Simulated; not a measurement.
# F6Rb2Th, PBEsol: a self-consistent calculation at fixed positions

Program: an electronic-structure code (development build), plane waves with its own PAW datasets. The cell matches entry 2310863 of the Crystallography Open Database, at 0.998 times its volume per atom.

## Input

Lengths are in Å, energies in eV and positions fractional. Keys for the starting density, mixing and convergence are left out.

```yaml
crystal:
  lattice:
    - [3.422326, 5.927639, 0.0]
    - [-3.422326, 5.927639, 0.0]
    - [0.0, 0.0, 3.82701]
  atoms:
    - { symbol: F, position: [0.22, 0.78, 0.5] }
    - { symbol: F, position: [0.78, 0.0, 0.5] }
    - { symbol: F, position: [0.0, 0.22, 0.5] }
    - { symbol: Rb, position: [0.3333, 0.3334, 0.5] }
    - { symbol: Rb, position: [0.6667, 0.6666, 0.5] }
    - { symbol: F, position: [0.64, 0.36, 0.0] }
    - { symbol: F, position: [0.36, 0.0, 0.0] }
    - { symbol: F, position: [0.0, 0.64, 0.0] }
    - { symbol: Th, position: [0.0, 0.0, 0.0] }
kpoints:
  mp_grid: { grid: [3, 3, 5], shift: [0.0, 0.0, 0.5] }
magnetization:
  spin_polarized: false
scf:
  occupations: { method: fermi_dirac }
  lower_state_search: "off"
hamiltonian:
  pseudopotentials: { kind: paw }
  xc: pbesol
basis:
  ecutwfc: 420
```

## Result

- Free energy: -24307.9157 eV per cell, -2700.8795 eV per atom (its zero depends on the PAW datasets)
- Energy extrapolated to zero smearing: -24307.9157 eV per cell
- Valence electrons: 72
- k-points at the start of the run: 12
- Spin: not polarised

Electrons near each atom are the smooth valence density's integral over a sphere (radii in Å: F 0.96, Rb 1.40, Th 1.40). The spheres may overlap, only waves up to 11 Å⁻¹ are summed, and the values aren't ionic charges.

| Atom | Electrons |
|---|---|
| F 1 | 6.71 |
| F 2 | 6.71 |
| F 3 | 6.71 |
| Rb 4 | 7.48 |
| Rb 5 | 7.48 |
| F 6 | 6.66 |
| F 7 | 6.66 |
| F 8 | 6.66 |
| Th 9 | 8.39 |

Long-wave Fourier components of the smooth valence density, as its integral over the cell times exp(-iG·r), in electrons:

| h k l | d, Å | Re | Im |
|---|---|---|---|
| 0 1 0 | 5.928 | 8.60 | 0.00 |
| 1 0 0 | 5.928 | 8.61 | 0.00 |
| 1 1 0 | 5.928 | 8.61 | 0.00 |
| 0 0 1 | 3.827 | -5.23 | 0.00 |
| 1 -1 0 | 3.422 | 2.73 | -5.64 |
| 1 2 0 | 3.422 | 2.73 | -5.64 |
| 2 1 0 | 3.422 | 2.73 | 5.64 |
| 0 1 1 | 3.215 | -0.52 | 0.00 |
| 0 1 -1 | 3.215 | -0.52 | 0.00 |
| 1 0 1 | 3.215 | -0.52 | 0.00 |
| 1 0 -1 | 3.215 | -0.52 | 0.00 |
| 1 1 1 | 3.215 | -0.52 | 0.00 |
| 1 1 -1 | 3.215 | -0.52 | 0.00 |
| 0 2 0 | 2.964 | -1.62 | 0.00 |

This state isn't known to be the ground state.
